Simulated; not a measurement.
# Cd2I4Y2O2Cl2, a composed functional: a self-consistent calculation at fixed positions

Program: an electronic-structure code (development build), plane waves with its own PAW datasets. The cell is a stack of two films. It was generated, and needn't be a real material.

## Input

Lengths are in Å, energies in eV and positions fractional. Keys for the starting density, mixing and convergence are left out.

```yaml
crystal:
  lattice:
    - [4.157836, -0.023983, 0.02752]
    - [-1.037494, -7.918209, -0.064442]
    - [0.072682, 0.079778, 11.1841]
  atoms:
    - { symbol: Cd, position: [0.411229, 0.884321, 0.257296] }
    - { symbol: Cd, position: [0.758202, 0.68014, 0.576574] }
    - { symbol: I, position: [0.570582, 0.252218, 0.122595] }
    - { symbol: I, position: [0.909141, 0.018825, 0.432013] }
    - { symbol: I, position: [0.824377, 0.796496, 0.059831] }
    - { symbol: I, position: [0.211077, 0.561343, 0.378998] }
    - { symbol: "Y", position: [0.40938, 0.830698, 0.742275] }
    - { symbol: "Y", position: [0.89385, 0.411553, 0.711293] }
    - { symbol: O, position: [0.37228, 0.82103, 0.955502] }
    - { symbol: O, position: [0.915487, 0.683133, 0.792262] }
    - { symbol: Cl, position: [0.413823, 0.400296, 0.918374] }
    - { symbol: Cl, position: [0.907939, 0.088018, 0.839761] }
kpoints:
  mp_grid: { grid: [4, 3, 2], shift: [0.5, 0.0, 0.0] }
magnetization:
  spin_polarized: false
scf:
  occupations: { method: fermi_dirac }
  lower_state_search: "off"
hamiltonian:
  pseudopotentials: { kind: paw }
  xc:
    exchange: { pbe: { weight: 1.0, kappa: 1.23, mu: 0.229 } }
    correlation: lyp
basis:
  ecutwfc: 420
```

## Result

- Free energy: -57659.4916 eV per cell, -4804.9576 eV per atom (its zero depends on the PAW datasets)
- Energy extrapolated to zero smearing: -57659.4173 eV per cell
- Valence electrons: 156
- k-points at the start of the run: 12
- Spin: not polarised

Electrons near each atom are the smooth valence density's integral over a sphere (radii in Å: Cd 1.40, I 1.40, Y 1.40, O 0.95, Cl 1.28). The spheres may overlap, only waves up to 11 Å⁻¹ are summed, and the values aren't ionic charges.

| Atom | Electrons |
|---|---|
| Cd 1 | 18.59 |
| Cd 2 | 18.88 |
| I 3 | 15.01 |
| I 4 | 15.10 |
| I 5 | 14.93 |
| I 6 | 15.09 |
| Y 7 | 8.78 |
| Y 8 | 8.72 |
| O 9 | 5.46 |
| O 10 | 5.57 |
| Cl 11 | 6.16 |
| Cl 12 | 6.19 |

Long-wave Fourier components of the smooth valence density, as its integral over the cell times exp(-iG·r), in electrons:

| h k l | d, Å | Re | Im |
|---|---|---|---|
| 0 0 1 | 11.182 | -3.90 | -9.38 |
| 0 1 0 | 7.923 | 8.07 | 39.3 |
| 0 1 -1 | 6.510 | 11.6 | 4.80 |
| 0 1 1 | 6.421 | 5.36 | -30.5 |
| 0 0 2 | 5.591 | -1.61 | -0.20 |
| 0 1 -2 | 4.600 | -5.40 | -3.18 |
| 0 1 2 | 4.537 | -1.81 | 7.42 |
| 1 0 0 | 4.125 | -4.34 | 18.4 |
| 0 2 0 | 3.962 | -13.3 | 10.8 |
| 1 0 1 | 3.885 | -35.0 | 15.5 |
| 1 -1 0 | 3.861 | -2.30 | 2.53 |
| 1 0 -1 | 3.857 | -2.85 | -18.3 |
| 0 2 -1 | 3.751 | -37.3 | 34.6 |
| 0 0 3 | 3.728 | 1.80 | -15.8 |

This state isn't known to be the ground state.
